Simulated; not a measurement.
# NbO6LaBa2, a composed functional: a self-consistent calculation at fixed positions

Program: an electronic-structure code (development build), plane waves with its own PAW datasets. The cell is a known structure type with other elements put in, then strained and with its atoms displaced. It was generated, and needn't be a real material.

## Input

Lengths are in Å, energies in eV and positions fractional. Keys for the starting density, mixing and convergence are left out.

```yaml
crystal:
  lattice:
    - [0.019935, 5.80751, -0.036905]
    - [5.819879, 0.019935, -0.036779]
    - [2.946027, 2.939931, -4.250434]
  atoms:
    - { symbol: Nb, position: [0.496087, 0.498921, 0.997256] }
    - { symbol: O, position: [0.267257, 0.257433, 0.464122] }
    - { symbol: O, position: [0.733289, 0.72402, 0.54278] }
    - { symbol: La, position: [0.993539, 0.003535, 0.006888] }
    - { symbol: O, position: [0.293731, 0.237389, 0.003249] }
    - { symbol: O, position: [0.245181, 0.705674, 0.99996] }
    - { symbol: O, position: [0.705805, 0.773232, 0.980471] }
    - { symbol: O, position: [0.751528, 0.305247, 0.008206] }
    - { symbol: Ba, position: [0.74661, 0.237746, 0.523649] }
    - { symbol: Ba, position: [0.222325, 0.733816, 0.534584] }
kpoints:
  mp_grid: { grid: [2, 2, 3], shift: [0, 0, 0] }
magnetization:
  spin_polarized: false
scf:
  occupations: { method: fermi_dirac }
hamiltonian:
  pseudopotentials: { kind: paw }
  xc: { exchange: pbe, correlation: pbe, exx: { coeff: 0.39, omega: 0.2 } }
basis:
  ecutwfc: 420
```

## Result

The hybrid ran on the mesh above. Its free energy and density were then corrected to a 4×4×4 mesh, by adding the change that a PBE run showed between the two meshes.

- Free energy: -26144.0682 eV per cell, -2614.4068 eV per atom (its zero depends on the PAW datasets)
- Valence electrons: 80
- k-points at the start of the run: 8
- Spin: not polarised

Electrons near each atom are the smooth valence density's integral over a sphere (radii in Å: Nb 1.40, O 0.95, La 1.40, Ba 1.40). The spheres may overlap, only waves up to 11 Å⁻¹ are summed, and the values aren't ionic charges.

| Atom | Electrons |
|---|---|
| Nb 1 | 12.72 |
| O 2 | 5.83 |
| O 3 | 5.86 |
| La 4 | 8.62 |
| O 5 | 5.88 |
| O 6 | 5.88 |
| O 7 | 5.85 |
| O 8 | 5.90 |
| Ba 9 | 7.39 |
| Ba 10 | 7.38 |

Long-wave Fourier components of the smooth valence density, as its integral over the cell times exp(-iG·r), in electrons:

| h k l | d, Å | Re | Im |
|---|---|---|---|
| 0 1 1 | 4.817 | -7.46 | -0.44 |
| 1 0 1 | 4.810 | -7.72 | -0.51 |
| 0 1 0 | 4.761 | -5.84 | -0.23 |
| 1 0 0 | 4.754 | -5.42 | 0.15 |
| 0 0 1 | 4.213 | 15.3 | 2.40 |
| 1 1 1 | 4.125 | 14.3 | -0.10 |
| 1 -1 0 | 4.097 | 14.4 | -0.30 |
| 1 1 2 | 2.974 | 8.09 | -2.42 |
| 1 -1 1 | 2.937 | 7.40 | 0.44 |
| 1 -1 -1 | 2.937 | 8.00 | 1.26 |
| 1 1 0 | 2.921 | 7.45 | 1.05 |
| 0 2 1 | 2.910 | 9.63 | 1.51 |
| 2 0 1 | 2.904 | 9.32 | 0.07 |
| 0 1 2 | 2.542 | -2.23 | -0.37 |

This state isn't known to be the ground state.
